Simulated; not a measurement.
# Ba2Ti2O6, r2SCAN +U: a self-consistent calculation at fixed positions

Program: an electronic-structure code (development build), plane waves with its own PAW datasets. The cell matches entry 9014230 of the Crystallography Open Database, at 1.039 times its volume per atom.

## Input

Lengths are in Å, energies in eV and positions fractional. Keys for the starting density, mixing and convergence are left out.

```yaml
crystal:
  lattice:
    - [4.05468067, 0.0, 0.0]
    - [0.01132264, 4.05466042, 0.0]
    - [0.02264528, 0.02258452, 8.10930058]
  atoms:
    - { symbol: Ba, position: [0.0, 0.0, 0.0] }
    - { symbol: Ba, position: [0.0, 0.0, 0.5] }
    - { symbol: Ti, position: [0.488, 0.488, 0.244] }
    - { symbol: Ti, position: [0.488, 0.488, 0.744] }
    - { symbol: O, position: [0.5116, 0.5116, 0.00975] }
    - { symbol: O, position: [0.5116, 0.5116, 0.50975] }
    - { symbol: O, position: [0.0195, 0.5116, 0.2558] }
    - { symbol: O, position: [0.0195, 0.5116, 0.7558] }
    - { symbol: O, position: [0.5116, 0.0195, 0.2558] }
    - { symbol: O, position: [0.5116, 0.0195, 0.7558] }
kpoints:
  mp_grid: { grid: [5, 5, 3], shift: [0.0, 0.0, 0.5] }
magnetization:
  spin_polarized: true
scf:
  occupations: { method: gaussian, width: 0.0276 }
hamiltonian:
  pseudopotentials: { kind: paw }
  xc: r2scan
  hubbard:
    projectors: all-electron-ortho-atomic
    sites: [{ species: Ti, l: d, u: 6.11, j: 0.8 }]
basis:
  ecutwfc: 500
```

## Result

- Free energy: -20358.6930 eV per cell, -2035.8693 eV per atom (its zero depends on the PAW datasets)
- Energy extrapolated to zero smearing: -20358.6930 eV per cell
- Valence electrons: 80
- k-points at the start of the run: 24
- Spin: collinear, with every site's spin moment under 0.01 μB

Electrons near each atom are the smooth valence density's integral over a sphere (radii in Å: Ba 1.40, Ti 1.40, O 0.95). The spheres may overlap, only waves up to 11 Å⁻¹ are summed, and the values aren't ionic charges.

| Atom | Electrons |
|---|---|
| Ba 1 | 7.41 |
| Ba 2 | 7.41 |
| Ti 3 | 11.52 |
| Ti 4 | 11.52 |
| O 5 | 5.76 |
| O 6 | 5.76 |
| O 7 | 5.76 |
| O 8 | 5.76 |
| O 9 | 5.76 |
| O 10 | 5.76 |

Long-wave Fourier components of the smooth valence density, as its integral over the cell times exp(-iG·r), in electrons:

| h k l | d, Å | Re | Im |
|---|---|---|---|
| 0 0 2 | 4.055 | -16.9 | -1.09 |
| 0 1 0 | 4.055 | -16.9 | -1.09 |
| 1 0 0 | 4.055 | -16.9 | -1.09 |
| 1 0 2 | 2.871 | 11.1 | 4.31 |
| 0 1 2 | 2.871 | 11.1 | 4.31 |
| 1 1 0 | 2.871 | 11.1 | 4.31 |
| 0 1 -2 | 2.863 | 10.9 | 0.00 |
| 1 0 -2 | 2.863 | 10.9 | 0.00 |
| 1 -1 0 | 2.863 | 10.9 | 0.00 |
| 1 1 2 | 2.348 | 14.2 | -8.62 |
| 1 -1 2 | 2.339 | 14.6 | -2.89 |
| 1 -1 -2 | 2.339 | 14.6 | 2.89 |
| 1 1 -2 | 2.339 | 14.6 | -2.89 |
| 0 0 4 | 2.027 | 29.9 | -1.93 |

This state isn't known to be the ground state.
